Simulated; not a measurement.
# Si2CeAg2, r2SCAN: a self-consistent calculation at fixed positions

Program: an electronic-structure code (development build), plane waves with its own PAW datasets. The cell matches entry 1509775 of the Crystallography Open Database, at 0.989 times its volume per atom.

## Input

Lengths are in Å, energies in eV and positions fractional. Keys for the starting density, mixing and convergence are left out.

```yaml
crystal:
  lattice:
    - [0.0, 4.23161, 0.0]
    - [4.23161, 0.0, 0.0]
    - [2.115805, 2.115805, -5.300721]
  atoms:
    - { symbol: Si, position: [0.378, 0.378, 0.244] }
    - { symbol: Si, position: [0.622, 0.622, 0.756] }
    - { symbol: Ce, position: [0.0, 0.0, 0.0] }
    - { symbol: Ag, position: [0.75, 0.25, 0.5] }
    - { symbol: Ag, position: [0.25, 0.75, 0.5] }
kpoints:
  mp_grid: { grid: [5, 5, 4], shift: [0.5, 0.5, 0.5] }
magnetization:
  spin_polarized: false
scf:
  occupations: { method: fermi_dirac }
  lower_state_search: standard
hamiltonian:
  pseudopotentials: { kind: paw }
  xc: r2scan
basis:
  ecutwfc: 500
```

## Result

- Free energy: -23077.4553 eV per cell, -4615.4911 eV per atom (its zero depends on the PAW datasets)
- Energy extrapolated to zero smearing: -23077.3503 eV per cell
- Valence electrons: 58
- k-points at the start of the run: 30
- Spin: not polarised

Electrons near each atom are the smooth valence density's integral over a sphere (radii in Å: Si 1.40, Ce 1.40, Ag 1.40). The spheres may overlap, only waves up to 11 Å⁻¹ are summed, and the values aren't ionic charges.

| Atom | Electrons |
|---|---|
| Si 1 | 3.49 |
| Si 2 | 3.49 |
| Ce 3 | 9.25 |
| Ag 4 | 18.38 |
| Ag 5 | 18.38 |

Long-wave Fourier components of the smooth valence density, as its integral over the cell times exp(-iG·r), in electrons:

| h k l | d, Å | Re | Im |
|---|---|---|---|
| 0 0 1 | 5.301 | -24.2 | 0.00 |
| 0 1 0 | 3.930 | 3.76 | 0.00 |
| 0 1 1 | 3.930 | 3.76 | 0.00 |
| 1 0 0 | 3.930 | 3.76 | 0.00 |
| 1 0 1 | 3.930 | 3.76 | 0.00 |
| 1 1 1 | 2.992 | -18.7 | 0.00 |
| 1 -1 0 | 2.992 | -18.7 | 0.00 |
| 0 1 2 | 2.712 | 4.74 | 0.00 |
| 0 1 -1 | 2.712 | 4.74 | 0.00 |
| 1 0 2 | 2.712 | 4.74 | 0.00 |
| 1 0 -1 | 2.712 | 4.74 | 0.00 |
| 0 0 2 | 2.650 | 24.9 | 0.00 |
| 1 1 0 | 2.606 | 25.9 | 0.00 |
| 1 1 2 | 2.606 | 25.9 | 0.00 |

This state isn't known to be the ground state.
